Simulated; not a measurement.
# SnGdO3, r2SCAN +U with spin-orbit coupling: a self-consistent calculation at fixed positions

Program: an electronic-structure code (development build), plane waves with its own PAW datasets. The cell is a known structure type with other elements put in, at an estimated volume. It was generated, and needn't be a real material.

## Input

Lengths are in Å, energies in eV and positions fractional. Keys for the starting density, mixing and convergence are left out.

```yaml
crystal:
  lattice:
    - [3.946667, 0.0, 0.0]
    - [0.0, 3.946667, 0.0]
    - [0.0, 0.0, 3.946667]
  atoms:
    - { symbol: Sn, position: [0.0, 0.0, 0.0] }
    - { symbol: Gd, position: [0.5, 0.5, 0.5], spin: 7, spin_axis: [0.0, 0.0, 1.0] }
    - { symbol: O, position: [0.5, 0.0, 0.0] }
    - { symbol: O, position: [0.0, 0.5, 0.0] }
    - { symbol: O, position: [0.0, 0.0, 0.5] }
kpoints:
  mp_grid: { grid: [5, 5, 5], shift: [0.0, 0.0, 0.0] }
magnetization:
  noncollinear: true
  spin_orbit: true
scf:
  occupations: { method: cold, width: 0.048 }
hamiltonian:
  pseudopotentials: { kind: paw_fr }
  xc: r2scan
  hubbard:
    projectors: all-electron-ortho-atomic
    sites: [{ species: Gd, l: f, u_eff: 6.18 }]
basis:
  ecutwfc: 500
```

## Result

- Free energy: -17063.1102 eV per cell, -3412.6220 eV per atom (its zero depends on the PAW datasets)
- Energy extrapolated to zero smearing: -17063.1100 eV per cell
- Valence electrons: 50
- k-points at the start of the run: 18
- Spin: spinor wavefunctions
- Total spin moment of the cell: about (0.0, 0.0, 7.8) μB

Electrons near each atom are the smooth valence density's integral over a sphere (radii in Å: Sn 1.40, Gd 1.40, O 0.95). The spheres may overlap, only waves up to 11 Å⁻¹ are summed, and the values aren't ionic charges. The spin moments are the program's own, under a smooth weight round each atom that overlaps its neighbours', so an atom can show some of a neighbour's spin and they needn't add up to the total.

| Atom | Electrons | Spin moment (x, y, z), μB |
|---|---|---|
| Sn 1 | 13.36 | 0.00, 0.00, 0.03 |
| Gd 2 | 15.62 | 0.00, 0.00, 7.02 |
| O 3 | 5.85 | 0.00, 0.00, 0.06 |
| O 4 | 5.85 | 0.00, 0.00, 0.06 |
| O 5 | 5.85 | 0.00, 0.00, 0.06 |

Eigenvalues of the Hubbard occupation matrices (spin and orbital together):

- Gd 2 4f: 0.00 0.00 0.00 0.00 0.00 0.00 0.00 1.00 1.00 1.00 1.00 1.00 1.00 1.00

Long-wave Fourier components of the smooth valence density, as its integral over the cell times exp(-iG·r), in electrons:

| h k l | d, Å | Re | Im |
|---|---|---|---|
| 0 0 1 | 3.947 | 2.31 | 0.00 |
| 0 1 0 | 3.947 | 2.31 | 0.00 |
| 1 0 0 | 3.947 | 2.31 | 0.00 |
| 0 1 1 | 2.791 | 13.0 | 0.00 |
| 0 1 -1 | 2.791 | 13.0 | 0.00 |
| 1 0 1 | 2.791 | 13.0 | 0.00 |
| 1 0 -1 | 2.791 | 13.0 | 0.00 |
| 1 1 0 | 2.791 | 13.0 | 0.00 |
| 1 -1 0 | 2.791 | 13.0 | 0.00 |
| 1 1 1 | 2.279 | -12.4 | 0.00 |
| 1 1 -1 | 2.279 | -12.4 | 0.00 |
| 1 -1 1 | 2.279 | -12.4 | 0.00 |
| 1 -1 -1 | 2.279 | -12.4 | 0.00 |
| 0 0 2 | 1.973 | 20.7 | 0.00 |

This state isn't known to be the ground state.
